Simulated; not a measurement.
# Bi2YIO4Br, r2SCAN: a self-consistent calculation at fixed positions

Program: an electronic-structure code (development build), plane waves with its own PAW datasets. The cell is a crystal's, with a point defect. It was generated, and needn't be a real material.

## Input

Lengths are in Å, energies in eV and positions fractional. Keys for the starting density, mixing and convergence are left out.

```yaml
crystal:
  lattice:
    - [4.143605, 0.022176, 0.049843]
    - [0.022176, 4.146103, -0.030166]
    - [0.12215, -0.073928, 10.211842]
  atoms:
    - { symbol: Bi, position: [0.521842, 0.504283, 0.739981] }
    - { symbol: Bi, position: [0.500024, 0.484906, 0.272286] }
    - { symbol: "Y", position: [0.002631, 0.989779, 0.990538] }
    - { symbol: I, position: [0.985926, 0.995553, 0.50492] }
    - { symbol: O, position: [0.50805, 0.00053, 0.853826] }
    - { symbol: O, position: [0.97781, 0.513717, 0.865589] }
    - { symbol: O, position: [0.50581, 0.992523, 0.138285] }
    - { symbol: O, position: [0.019, 0.48478, 0.149414] }
    - { symbol: Br, position: [0.178702, 0.97417, 0.286589] }
kpoints:
  mp_grid: { grid: [4, 4, 2], shift: [0.0, 0.0, 0.0] }
magnetization:
  spin_polarized: false
scf:
  occupations: { method: cold, width: 0.0217 }
hamiltonian:
  pseudopotentials: { kind: paw }
  xc: r2scan
total_charge: 1
basis:
  ecutwfc: 500
```

## Result

- Free energy: -41285.3099 eV per cell, -4587.2567 eV per atom (its zero depends on the PAW datasets)
- Energy extrapolated to zero smearing: -41285.3099 eV per cell
- Valence electrons: 88
- k-points at the start of the run: 20
- Spin: not polarised

Electrons near each atom are the smooth valence density's integral over a sphere (radii in Å: Bi 1.40, Y 1.40, I 1.40, O 0.95, Br 1.40). The spheres may overlap, only waves up to 11 Å⁻¹ are summed, and the values aren't ionic charges.

| Atom | Electrons |
|---|---|
| Bi 1 | 12.44 |
| Bi 2 | 12.75 |
| Y 3 | 8.56 |
| I 4 | 15.18 |
| O 5 | 5.58 |
| O 6 | 5.59 |
| O 7 | 5.63 |
| O 8 | 5.59 |
| Br 9 | 6.73 |

Long-wave Fourier components of the smooth valence density, as its integral over the cell times exp(-iG·r), in electrons:

| h k l | d, Å | Re | Im |
|---|---|---|---|
| 0 0 1 | 10.209 | 4.51 | -5.19 |
| 0 0 2 | 5.104 | -9.79 | 4.22 |
| 0 1 0 | 4.146 | 3.40 | 0.95 |
| 1 0 0 | 4.143 | 1.06 | -0.87 |
| 1 0 1 | 3.871 | -9.66 | -1.42 |
| 0 1 -1 | 3.861 | -3.29 | 2.79 |
| 0 1 1 | 3.821 | -5.54 | -2.36 |
| 1 0 -1 | 3.807 | 2.02 | 1.30 |
| 0 0 3 | 3.403 | -15.1 | 4.75 |
| 1 0 2 | 3.255 | 31.8 | 1.85 |
| 0 1 -2 | 3.241 | 30.5 | 0.83 |
| 0 1 2 | 3.195 | 28.9 | 0.78 |
| 1 0 -2 | 3.179 | 30.7 | 2.63 |
| 1 1 0 | 2.946 | 13.7 | -1.28 |

This state isn't known to be the ground state.
